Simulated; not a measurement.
# Er2B6Mo2, PBE: a self-consistent calculation at fixed positions

Program: an electronic-structure code (development build), plane waves with its own PAW datasets. The cell is strained, with displaced atoms. It was generated, and needn't be a real material.

## Input

Lengths are in Å, energies in eV and positions fractional. Keys for the starting density, mixing and convergence are left out.

```yaml
crystal:
  lattice:
    - [6.733142, -0.11932, -0.098535]
    - [-0.055377, 3.111295, 0.102621]
    - [-1.152641, 0.191197, 5.292155]
  atoms:
    - { symbol: Er, position: [0.299139, 0.207449, 0.834144] }
    - { symbol: Er, position: [0.704569, 0.706399, 0.189136] }
    - { symbol: B, position: [0.007745, 0.240904, 0.413182] }
    - { symbol: B, position: [0.018786, 0.790685, 0.591106] }
    - { symbol: Mo, position: [0.786867, 0.288032, 0.712257] }
    - { symbol: Mo, position: [0.216389, 0.70623, 0.315231] }
    - { symbol: B, position: [0.988409, 0.300794, 0.08146] }
    - { symbol: B, position: [0.015067, 0.724636, 0.920485] }
    - { symbol: B, position: [0.463405, 0.250279, 0.408738] }
    - { symbol: B, position: [0.51716, 0.727597, 0.572469] }
kpoints:
  mp_grid: { grid: [3, 6, 4], shift: [0.0, 0.5, 0.0] }
magnetization:
  spin_polarized: false
scf:
  occupations: { method: fermi_dirac }
  lower_state_search: "off"
hamiltonian:
  pseudopotentials: { kind: paw }
  xc: pbe
basis:
  ecutwfc: 420
```

## Result

- Free energy: -35023.6499 eV per cell, -3502.3650 eV per atom (its zero depends on the PAW datasets)
- Energy extrapolated to zero smearing: -35023.1543 eV per cell
- Valence electrons: 90
- k-points at the start of the run: 36
- Spin: not polarised

Electrons near each atom are the smooth valence density's integral over a sphere (radii in Å: Er 1.40, B 1.15, Mo 1.40). The spheres may overlap, only waves up to 11 Å⁻¹ are summed, and the values aren't ionic charges.

| Atom | Electrons |
|---|---|
| Er 1 | 20.32 |
| Er 2 | 20.30 |
| B 3 | 3.47 |
| B 4 | 3.39 |
| Mo 5 | 13.01 |
| Mo 6 | 13.30 |
| B 7 | 3.58 |
| B 8 | 3.54 |
| B 9 | 3.19 |
| B 10 | 3.18 |

Long-wave Fourier components of the smooth valence density, as its integral over the cell times exp(-iG·r), in electrons:

| h k l | d, Å | Re | Im |
|---|---|---|---|
| 1 0 0 | 6.557 | -1.05 | -0.72 |
| 0 0 1 | 5.266 | 5.32 | -0.79 |
| 1 0 -1 | 4.650 | -13.3 | -0.53 |
| 1 0 1 | 3.717 | 8.70 | 0.37 |
| 2 0 0 | 3.279 | -31.6 | 0.67 |
| 2 0 -1 | 3.117 | 11.9 | 1.12 |
| 0 1 0 | 3.105 | -4.75 | -0.11 |
| 1 -1 0 | 2.829 | 11.3 | -7.12 |
| 1 1 0 | 2.784 | -13.1 | -6.76 |
| 0 1 1 | 2.754 | 33.6 | 4.07 |
| 1 -1 -1 | 2.672 | 5.30 | -0.94 |
| 1 0 -2 | 2.660 | -24.5 | -3.68 |
| 0 0 2 | 2.633 | -23.1 | 4.32 |
| 0 1 -1 | 2.602 | -30.4 | -9.27 |

This state isn't known to be the ground state.
